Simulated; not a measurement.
# Cr2O4, r2SCAN: a self-consistent calculation at fixed positions

Program: an electronic-structure code (development build), plane waves with its own PAW datasets. The cell is a known structure type with other elements put in, at an estimated volume. It was generated, and needn't be a real material.

## Input

Lengths are in Å, energies in eV and positions fractional. Keys for the starting density, mixing and convergence are left out.

```yaml
crystal:
  lattice:
    - [4.52897697, 0.0, 0.0]
    - [0.0, 4.52897697, 0.0]
    - [0.0, 0.0, 2.9771306]
  atoms:
    - { symbol: Cr, position: [0.0, 0.0, 0.0], spin: 3.0 }
    - { symbol: Cr, position: [0.5, 0.5, 0.5], spin: 3.0 }
    - { symbol: O, position: [0.304, 0.304, 0.0] }
    - { symbol: O, position: [0.696, 0.696, 0.0] }
    - { symbol: O, position: [0.804, 0.196, 0.5] }
    - { symbol: O, position: [0.196, 0.804, 0.5] }
kpoints:
  mp_grid: { grid: [4, 4, 6], shift: [0.0, 0.0, 0.5] }
magnetization:
  spin_polarized: true
scf:
  occupations: { method: gaussian, width: 0.0213 }
hamiltonian:
  pseudopotentials: { kind: paw }
  xc: r2scan
basis:
  ecutwfc: 500
```

## Result

- Free energy: -9042.2177 eV per cell, -1507.0363 eV per atom (its zero depends on the PAW datasets)
- Energy extrapolated to zero smearing: -9042.2175 eV per cell
- Valence electrons: 52
- k-points at the start of the run: 18
- Spin: collinear
- Total spin moment of the cell: about 4.0 μB

Electrons near each atom are the smooth valence density's integral over a sphere (radii in Å: Cr 1.40, O 0.95). The spheres may overlap, only waves up to 11 Å⁻¹ are summed, and the values aren't ionic charges. The spin moments are the program's own, from other spheres that don't overlap.

| Atom | Electrons | Spin moment, μB |
|---|---|---|
| Cr 1 | 14.22 | 1.95 |
| Cr 2 | 14.22 | 1.95 |
| O 3 | 5.71 | -0.16 |
| O 4 | 5.71 | -0.16 |
| O 5 | 5.71 | -0.16 |
| O 6 | 5.71 | -0.16 |

Long-wave Fourier components of the smooth valence density, as its integral over the cell times exp(-iG·r), in electrons:

| h k l | d, Å | Re | Im |
|---|---|---|---|
| 1 1 0 | 3.203 | 21.1 | 0.00 |
| 1 -1 0 | 3.203 | 21.1 | 0.00 |
| 0 1 1 | 2.488 | 10.9 | 0.00 |
| 0 1 -1 | 2.488 | 10.9 | 0.00 |
| 1 0 1 | 2.488 | 10.9 | 0.00 |
| 1 0 -1 | 2.488 | 10.9 | 0.00 |
| 0 2 0 | 2.264 | 3.96 | 0.00 |
| 2 0 0 | 2.264 | 3.96 | 0.00 |
| 1 1 1 | 2.180 | -12.0 | 0.00 |
| 1 1 -1 | 2.180 | -12.0 | 0.00 |
| 1 -1 1 | 2.180 | 12.0 | 0.00 |
| 1 -1 -1 | 2.180 | 12.0 | 0.00 |
| 1 2 0 | 2.025 | 7.32 | 0.00 |
| 1 -2 0 | 2.025 | -7.32 | 0.00 |

This state isn't known to be the ground state.
